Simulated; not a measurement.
# B5H9Sr2Ir4, PBE: a self-consistent calculation at fixed positions

Program: an electronic-structure code (development build), plane waves with its own PAW datasets. The cell is a stack of two films. It was generated, and needn't be a real material.

## Input

Lengths are in Å, energies in eV and positions fractional. Keys for the starting density, mixing and convergence are left out.

```yaml
crystal:
  lattice:
    - [5.594844, 0.020003, -0.0095]
    - [-0.645599, -5.580321, 0.015431]
    - [-0.014385, -0.02203, 8.577735]
  atoms:
    - { symbol: B, position: [0.412985, 0.394505, 0.343429] }
    - { symbol: H, position: [0.759533, 0.682397, 0.276649] }
    - { symbol: H, position: [0.652433, 0.122365, 0.430622] }
    - { symbol: H, position: [0.120554, 0.029467, 0.274463] }
    - { symbol: H, position: [0.238109, 0.545078, 0.101235] }
    - { symbol: H, position: [0.298089, 0.466776, 0.449409] }
    - { symbol: B, position: [0.646859, 0.465452, 0.206886] }
    - { symbol: B, position: [0.569929, 0.198179, 0.323007] }
    - { symbol: B, position: [0.300369, 0.139639, 0.209347] }
    - { symbol: B, position: [0.386291, 0.414236, 0.117813] }
    - { symbol: H, position: [0.739958, 0.294052, 0.20439] }
    - { symbol: H, position: [0.474005, 0.027009, 0.202214] }
    - { symbol: H, position: [0.28226, 0.212735, 0.055626] }
    - { symbol: H, position: [0.580521, 0.476273, 0.071954] }
    - { symbol: Sr, position: [0.268502, 0.111163, 0.723924] }
    - { symbol: Sr, position: [0.768946, 0.116962, 0.944395] }
    - { symbol: Ir, position: [0.023297, 0.622693, 0.835579] }
    - { symbol: Ir, position: [0.780894, 0.864961, 0.584363] }
    - { symbol: Ir, position: [0.519035, 0.613328, 0.822037] }
    - { symbol: Ir, position: [0.759195, 0.380733, 0.592371] }
kpoints:
  mp_grid: { grid: [3, 3, 2], shift: [0.0, 0.5, 0.5] }
magnetization:
  spin_polarized: false
scf:
  occupations: { method: fermi_dirac }
  lower_state_search: "off"
hamiltonian:
  pseudopotentials: { kind: paw }
  xc: pbe
basis:
  ecutwfc: 420
```

## Result

- Free energy: -55742.7853 eV per cell, -2787.1393 eV per atom (its zero depends on the PAW datasets)
- Energy extrapolated to zero smearing: -55742.6402 eV per cell
- Valence electrons: 112
- k-points at the start of the run: 9
- Spin: not polarised

Electrons near each atom are the smooth valence density's integral over a sphere (radii in Å: B 1.15, H 0.66, Sr 1.40, Ir 1.40). The spheres may overlap, only waves up to 11 Å⁻¹ are summed, and the values aren't ionic charges.

| Atom | Electrons |
|---|---|
| B 1 | 3.53 |
| H 2 | 0.61 |
| H 3 | 0.84 |
| H 4 | 0.72 |
| H 5 | 0.77 |
| H 6 | 0.74 |
| B 7 | 3.81 |
| B 8 | 3.76 |
| B 9 | 3.58 |
| B 10 | 3.86 |
| H 11 | 0.87 |
| H 12 | 0.80 |
| H 13 | 0.75 |
| H 14 | 0.91 |
| Sr 15 | 8.10 |
| Sr 16 | 8.08 |
| Ir 17 | 15.67 |
| Ir 18 | 15.66 |
| Ir 19 | 15.72 |
| Ir 20 | 15.70 |

Long-wave Fourier components of the smooth valence density, as its integral over the cell times exp(-iG·r), in electrons:

| h k l | d, Å | Re | Im |
|---|---|---|---|
| 0 0 1 | 8.578 | -3.47 | 39.1 |
| 0 1 0 | 5.578 | -15.7 | 1.64 |
| 1 0 0 | 5.556 | -6.35 | 25.5 |
| 0 1 1 | 4.687 | -23.4 | -4.69 |
| 1 0 -1 | 4.669 | 9.36 | -24.7 |
| 0 1 -1 | 4.665 | 9.82 | 12.9 |
| 1 0 1 | 4.657 | -11.9 | -9.29 |
| 0 0 2 | 4.289 | -9.95 | -1.16 |
| 1 -1 0 | 4.192 | 6.94 | -8.29 |
| 1 -1 -1 | 3.775 | -3.47 | 5.84 |
| 1 -1 1 | 3.758 | -4.67 | 4.99 |
| 1 1 0 | 3.722 | 2.51 | 5.17 |
| 1 1 1 | 3.416 | 8.31 | 0.90 |
| 1 1 -1 | 3.412 | -0.49 | 4.08 |

This state isn't known to be the ground state.
